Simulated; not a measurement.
# Mg2Ge2O6, r2SCAN: a self-consistent calculation at fixed positions

Program: an electronic-structure code (development build), plane waves with its own PAW datasets. The cell is strained, with displaced atoms. It was generated, and needn't be a real material.

## Input

Lengths are in Å, energies in eV and positions fractional. Keys for the starting density, mixing and convergence are left out.

```yaml
crystal:
  lattice:
    - [2.382029, 4.249515, -0.004467]
    - [-2.427679, 4.275871, 0.009412]
    - [-2.425339, 1.436721, 4.499025]
  atoms:
    - { symbol: Mg, position: [0.333193, 0.298255, 0.076199] }
    - { symbol: Mg, position: [0.654437, 0.741176, 0.907414] }
    - { symbol: Ge, position: [0.154156, 0.70049, 0.462422] }
    - { symbol: Ge, position: [0.880791, 0.259986, 0.567491] }
    - { symbol: O, position: [0.568787, 0.242055, 0.722949] }
    - { symbol: O, position: [0.214541, 0.847447, 0.709658] }
    - { symbol: O, position: [0.957653, 0.47906, 0.739065] }
    - { symbol: O, position: [0.438472, 0.793724, 0.263135] }
    - { symbol: O, position: [0.770552, 0.186132, 0.265135] }
    - { symbol: O, position: [0.057733, 0.5155, 0.266281] }
kpoints:
  mp_grid: { grid: [5, 5, 4], shift: [0.0, 0.0, 0.0] }
magnetization:
  spin_polarized: false
scf:
  occupations: { method: fermi_dirac, width: 0.0121 }
  lower_state_search: "off"
hamiltonian:
  pseudopotentials: { kind: paw }
  xc: r2scan
basis:
  ecutwfc: 500
```

## Result

- Free energy: -15876.1974 eV per cell, -1587.6197 eV per atom (its zero depends on the PAW datasets)
- Energy extrapolated to zero smearing: -15876.1974 eV per cell
- Valence electrons: 84
- k-points at the start of the run: 51
- Spin: not polarised

Electrons near each atom are the smooth valence density's integral over a sphere (radii in Å: Mg 1.40, Ge 1.40, O 0.95). The spheres may overlap, only waves up to 11 Å⁻¹ are summed, and the values aren't ionic charges.

| Atom | Electrons |
|---|---|
| Mg 1 | 10.08 |
| Mg 2 | 9.79 |
| Ge 3 | 14.83 |
| Ge 4 | 15.44 |
| O 5 | 5.96 |
| O 6 | 6.09 |
| O 7 | 5.90 |
| O 8 | 5.85 |
| O 9 | 5.86 |
| O 10 | 5.89 |

Long-wave Fourier components of the smooth valence density, as the integral over the cell of the density times exp(-iG·r), in electrons:

| h k l | d, Å | Re | Im |
|---|---|---|---|
| 0 0 1 | 4.491 | -11.2 | 2.36 |
| 1 1 0 | 4.063 | 4.71 | 0.55 |
| 0 1 1 | 4.023 | 2.62 | 0.60 |
| 1 0 0 | 3.978 | 7.73 | -2.04 |
| 1 1 1 | 3.604 | -14.9 | 1.39 |
| 0 1 0 | 3.560 | -9.96 | -1.01 |
| 1 0 -1 | 3.553 | -10.7 | 0.00 |
| 1 1 -1 | 2.641 | -27.0 | -0.65 |
| 0 1 2 | 2.637 | -22.5 | 0.97 |
| 1 0 1 | 2.615 | -24.5 | 3.13 |
| 1 2 1 | 2.458 | 18.3 | -0.49 |
| 2 1 0 | 2.435 | 17.6 | -0.99 |
| 1 -1 -1 | 2.405 | 18.3 | -1.34 |
| 1 1 2 | 2.279 | 1.84 | -1.15 |

This state isn't known to be the ground state.
